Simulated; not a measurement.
# Rh2Nb6, a composed functional: a self-consistent calculation at fixed positions

Program: an electronic-structure code (development build), plane waves with its own PAW datasets. The cell is a known structure type with other elements put in, at an estimated volume. It was generated, and needn't be a real material.

## Input

Lengths are in Å, energies in eV and positions fractional. Keys for the starting density, mixing and convergence are left out.

```yaml
crystal:
  lattice:
    - [5.091439, 0.0, 0.0]
    - [0.0, 5.091439, 0.0]
    - [0.0, 0.0, 5.091439]
  atoms:
    - { symbol: Rh, position: [0.0, 0.0, 0.0] }
    - { symbol: Rh, position: [0.5, 0.5, 0.5] }
    - { symbol: Nb, position: [0.25, 0.0, 0.5] }
    - { symbol: Nb, position: [0.5, 0.75, 0.0] }
    - { symbol: Nb, position: [0.75, 0.0, 0.5] }
    - { symbol: Nb, position: [0.5, 0.25, 0.0] }
    - { symbol: Nb, position: [0.0, 0.5, 0.75] }
    - { symbol: Nb, position: [0.0, 0.5, 0.25] }
kpoints:
  mp_grid: { grid: [2, 2, 2], shift: [0, 0, 0] }
magnetization:
  spin_polarized: false
scf:
  occupations: { method: fermi_dirac }
hamiltonian:
  pseudopotentials: { kind: paw }
  xc:
    exchange: hjs_pbesol
    correlation: pbesol
    exx: { coeff: 0.228, omega: 0.291 }
basis:
  ecutwfc: 420
```

## Result

The hybrid ran on the mesh above. Its free energy and density were then corrected to a 4×4×4 mesh, by adding the change that a PBEsol run showed between the two meshes.

- Free energy: -39785.2490 eV per cell, -4973.1561 eV per atom (its zero depends on the PAW datasets)
- Valence electrons: 112
- k-points at the start of the run: 4
- Spin: not polarised

Electrons near each atom are the smooth valence density's integral over a sphere (radii in Å: Rh 1.40, Nb 1.40). The spheres may overlap, only waves up to 11 Å⁻¹ are summed, and the values aren't ionic charges.

| Atom | Electrons |
|---|---|
| Rh 1 | 16.52 |
| Rh 2 | 16.52 |
| Nb 3 | 11.53 |
| Nb 4 | 11.53 |
| Nb 5 | 11.53 |
| Nb 6 | 11.53 |
| Nb 7 | 11.53 |
| Nb 8 | 11.53 |

Long-wave Fourier components of the smooth valence density, as its integral over the cell times exp(-iG·r), in electrons:

| h k l | d, Å | Re | Im |
|---|---|---|---|
| 0 1 1 | 3.600 | 8.23 | 0.00 |
| 0 1 -1 | 3.600 | 8.23 | 0.00 |
| 1 0 1 | 3.600 | 8.23 | 0.00 |
| 1 0 -1 | 3.600 | 8.23 | 0.00 |
| 1 1 0 | 3.600 | 8.23 | 0.00 |
| 1 -1 0 | 3.600 | 8.23 | 0.00 |
| 0 0 2 | 2.546 | 29.5 | 0.00 |
| 0 2 0 | 2.546 | 29.5 | 0.00 |
| 2 0 0 | 2.546 | 29.5 | 0.00 |
| 0 1 2 | 2.277 | 18.4 | 0.00 |
| 0 1 -2 | 2.277 | 18.4 | 0.00 |
| 0 2 1 | 2.277 | -18.4 | 0.00 |
| 0 2 -1 | 2.277 | -18.4 | 0.00 |
| 1 0 2 | 2.277 | -18.4 | 0.00 |

This state isn't known to be the ground state.
